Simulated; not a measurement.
# Pt2Cl4, PBE: a self-consistent calculation at fixed positions

Program: an electronic-structure code (development build), plane waves with its own PAW datasets. The cell is a known structure type with other elements put in, at an estimated volume. It was generated, and needn't be a real material.

## Input

Lengths are in Å, energies in eV and positions fractional. Keys for the starting density, mixing and convergence are left out.

```yaml
crystal:
  lattice:
    - [6.126338, 0.0, 0.0]
    - [0.0, 6.403548, 0.0]
    - [0.0, 0.0, 4.038024]
  atoms:
    - { symbol: Pt, position: [0.0, 0.0, 0.0] }
    - { symbol: Pt, position: [0.5, 0.5, 0.5] }
    - { symbol: Cl, position: [0.2636, 0.3417, 0.0] }
    - { symbol: Cl, position: [0.7364, 0.6583, 0.0] }
    - { symbol: Cl, position: [0.7636, 0.1583, 0.5] }
    - { symbol: Cl, position: [0.2364, 0.8417, 0.5] }
kpoints:
  mp_grid: { grid: [3, 3, 5], shift: [0.0, 0.0, 0.5] }
magnetization:
  spin_polarized: false
scf:
  occupations: { method: methfessel_paxton, width: 0.0106 }
  lower_state_search: "off"
hamiltonian:
  pseudopotentials: { kind: paw }
  xc: pbe
basis:
  ecutwfc: 420
```

## Result

- Free energy: -29363.5705 eV per cell, -4893.9284 eV per atom (its zero depends on the PAW datasets)
- Energy extrapolated to zero smearing: -29363.5703 eV per cell
- Valence electrons: 64
- k-points at the start of the run: 12
- Spin: not polarised

Electrons near each atom are the smooth valence density's integral over a sphere (radii in Å: Pt 1.40, Cl 1.28). The spheres may overlap, only waves up to 11 Å⁻¹ are summed, and the values aren't ionic charges.

| Atom | Electrons |
|---|---|
| Pt 1 | 16.49 |
| Pt 2 | 16.49 |
| Cl 3 | 6.07 |
| Cl 4 | 6.07 |
| Cl 5 | 6.07 |
| Cl 6 | 6.07 |

Long-wave Fourier components of the smooth valence density, as its integral over the cell times exp(-iG·r), in electrons:

| h k l | d, Å | Re | Im |
|---|---|---|---|
| 1 1 0 | 4.427 | 28.7 | 0.00 |
| 1 -1 0 | 4.427 | 28.7 | 0.00 |
| 0 1 1 | 3.416 | 15.1 | 0.00 |
| 0 1 -1 | 3.416 | 15.1 | 0.00 |
| 1 0 1 | 3.372 | 22.4 | 0.00 |
| 1 0 -1 | 3.372 | 22.4 | 0.00 |
| 0 2 0 | 3.202 | 16.8 | 0.00 |
| 2 0 0 | 3.063 | 8.16 | 0.00 |
| 1 1 1 | 2.983 | -11.4 | 0.00 |
| 1 1 -1 | 2.983 | -11.4 | 0.00 |
| 1 -1 1 | 2.983 | 11.4 | 0.00 |
| 1 -1 -1 | 2.983 | 11.4 | 0.00 |
| 1 2 0 | 2.838 | 11.4 | 0.00 |
| 1 -2 0 | 2.838 | -11.4 | 0.00 |

This state isn't known to be the ground state.
